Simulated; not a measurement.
# Sn6Ni2Sr2, PBE: a self-consistent calculation at fixed positions

Program: an electronic-structure code (development build), plane waves with its own PAW datasets. The cell is strained, with displaced atoms. It was generated, and needn't be a real material.

## Input

Lengths are in Å, energies in eV and positions fractional. Keys for the starting density, mixing and convergence are left out.

```yaml
crystal:
  lattice:
    - [-2.411785, 2.339393, 5.563767]
    - [4.9552, 0.033661, 0.042682]
    - [2.479106, 7.196803, -5.612258]
  atoms:
    - { symbol: Sn, position: [0.145734, 0.287759, 0.609551] }
    - { symbol: Sn, position: [0.594754, 0.252983, 0.117457] }
    - { symbol: Sn, position: [0.316864, 0.716858, 0.857132] }
    - { symbol: Sn, position: [0.892047, 0.797236, 0.363646] }
    - { symbol: Sn, position: [0.134887, 0.367263, 0.285561] }
    - { symbol: Sn, position: [0.623704, 0.440177, 0.772948] }
    - { symbol: Ni, position: [0.492932, 0.644617, 0.173077] }
    - { symbol: Ni, position: [0.963711, 0.608026, 0.682373] }
    - { symbol: Sr, position: [0.978926, 0.996553, 0.001557] }
    - { symbol: Sr, position: [0.512852, 0.996372, 0.515243] }
kpoints:
  mp_grid: { grid: [3, 4, 2], shift: [0.0, 0.0, 0.5] }
magnetization:
  spin_polarized: false
scf:
  occupations: { method: fermi_dirac }
  lower_state_search: "off"
hamiltonian:
  pseudopotentials: { kind: paw }
  xc: pbe
basis:
  ecutwfc: 420
```

## Result

- Free energy: -54916.2531 eV per cell, -5491.6253 eV per atom (its zero depends on the PAW datasets)
- Energy extrapolated to zero smearing: -54916.1897 eV per cell
- Valence electrons: 140
- k-points at the start of the run: 12
- Spin: not polarised

Electrons near each atom are the smooth valence density's integral over a sphere (radii in Å: Sn 1.40, Ni 1.38, Sr 1.40). The spheres may overlap, only waves up to 11 Å⁻¹ are summed, and the values aren't ionic charges.

| Atom | Electrons |
|---|---|
| Sn 1 | 12.27 |
| Sn 2 | 12.22 |
| Sn 3 | 12.28 |
| Sn 4 | 12.27 |
| Sn 5 | 12.32 |
| Sn 6 | 12.34 |
| Ni 7 | 17.54 |
| Ni 8 | 17.73 |
| Sr 9 | 8.00 |
| Sr 10 | 8.01 |

Long-wave Fourier components of the smooth valence density, as the integral over the cell of the density times exp(-iG·r), in electrons:

| h k l | d, Å | Re | Im |
|---|---|---|---|
| 0 0 1 | 8.805 | -0.88 | 1.26 |
| 1 0 0 | 5.847 | 0.73 | -1.98 |
| 1 0 -1 | 5.596 | -27.1 | -10.9 |
| 0 1 0 | 4.560 | -27.8 | 10.5 |
| 1 -1 -1 | 4.501 | -20.9 | 22.1 |
| 0 0 2 | 4.402 | -26.9 | -18.7 |
| 1 0 1 | 4.370 | -19.9 | 15.1 |
| 0 1 1 | 4.347 | -3.69 | -7.46 |
| 1 -1 0 | 4.274 | 5.86 | 2.31 |
| 1 0 -2 | 4.069 | -3.96 | -9.75 |
| 0 1 -1 | 3.805 | 1.77 | 12.2 |
| 1 -1 -2 | 3.786 | -1.03 | 0.14 |
| 0 1 2 | 3.459 | 21.4 | 3.91 |
| 1 -1 1 | 3.412 | 20.8 | -15.3 |

This state isn't known to be the ground state. Spin polarisation was switched off, and a magnetic state may lie much lower.
